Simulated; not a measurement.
# Cu6Se4, a composed functional: a self-consistent calculation at fixed positions

Program: an electronic-structure code (development build), plane waves with its own PAW datasets. The cell matches entry 1528745 of the Crystallography Open Database, at 0.978 times its volume per atom.

## Input

Lengths are in Å, energies in eV and positions fractional. Keys for the starting density, mixing and convergence are left out.

```yaml
crystal:
  lattice:
    - [6.35936418, 0.0, 0.0]
    - [0.0, 6.35936418, 0.0]
    - [0.0, 0.0, 4.24784879]
  atoms:
    - { symbol: Cu, position: [0.0, 0.0, 0.0] }
    - { symbol: Cu, position: [0.5, 0.5, 0.0] }
    - { symbol: Se, position: [0.275, 0.225, 0.25] }
    - { symbol: Se, position: [0.225, 0.725, 0.75] }
    - { symbol: Se, position: [0.725, 0.775, 0.25] }
    - { symbol: Se, position: [0.775, 0.275, 0.75] }
    - { symbol: Cu, position: [0.147, 0.353, 0.75] }
    - { symbol: Cu, position: [0.353, 0.853, 0.25] }
    - { symbol: Cu, position: [0.853, 0.647, 0.75] }
    - { symbol: Cu, position: [0.647, 0.147, 0.25] }
kpoints:
  mp_grid: { grid: [3, 3, 4], shift: [0.0, 0.0, 0.0] }
magnetization:
  spin_polarized: false
scf:
  occupations: { method: methfessel_paxton, width: 0.0538 }
  lower_state_search: "off"
hamiltonian:
  pseudopotentials: { kind: paw }
  xc: { exchange: r2scan, correlation: pbe }
basis:
  ecutwfc: 500
```

## Result

- Free energy: -61696.3135 eV per cell, -6169.6313 eV per atom (its zero depends on the PAW datasets)
- Energy extrapolated to zero smearing: -61696.3143 eV per cell
- Valence electrons: 178
- k-points at the start of the run: 9
- Spin: not polarised

Electrons near each atom are the smooth valence density's integral over a sphere (radii in Å: Cu 1.40, Se 1.40). The spheres may overlap, only waves up to 11 Å⁻¹ are summed, and the values aren't ionic charges.

| Atom | Electrons |
|---|---|
| Cu 1 | 18.59 |
| Cu 2 | 18.59 |
| Se 3 | 15.32 |
| Se 4 | 15.32 |
| Se 5 | 15.32 |
| Se 6 | 15.32 |
| Cu 7 | 18.73 |
| Cu 8 | 18.73 |
| Cu 9 | 18.73 |
| Cu 10 | 18.73 |

Long-wave Fourier components of the smooth valence density, as its integral over the cell times exp(-iG·r), in electrons:

| h k l | d, Å | Re | Im |
|---|---|---|---|
| 1 1 0 | 4.497 | 7.76 | 0.00 |
| 1 -1 0 | 4.497 | 7.76 | 0.00 |
| 0 0 1 | 4.248 | 32.8 | 0.00 |
| 0 1 1 | 3.532 | 0.00 | -44.9 |
| 0 1 -1 | 3.532 | 0.00 | 44.9 |
| 1 0 1 | 3.532 | 0.00 | 44.9 |
| 1 0 -1 | 3.532 | 0.00 | -44.9 |
| 0 2 0 | 3.180 | -29.3 | 0.00 |
| 2 0 0 | 3.180 | -29.3 | 0.00 |
| 1 1 1 | 3.088 | 29.5 | 5.66 |
| 1 1 -1 | 3.088 | 29.5 | -5.66 |
| 1 -1 1 | 3.088 | 29.5 | -5.66 |
| 1 -1 -1 | 3.088 | 29.5 | 5.66 |
| 1 2 0 | 2.844 | 30.8 | 0.00 |

This state isn't known to be the ground state.
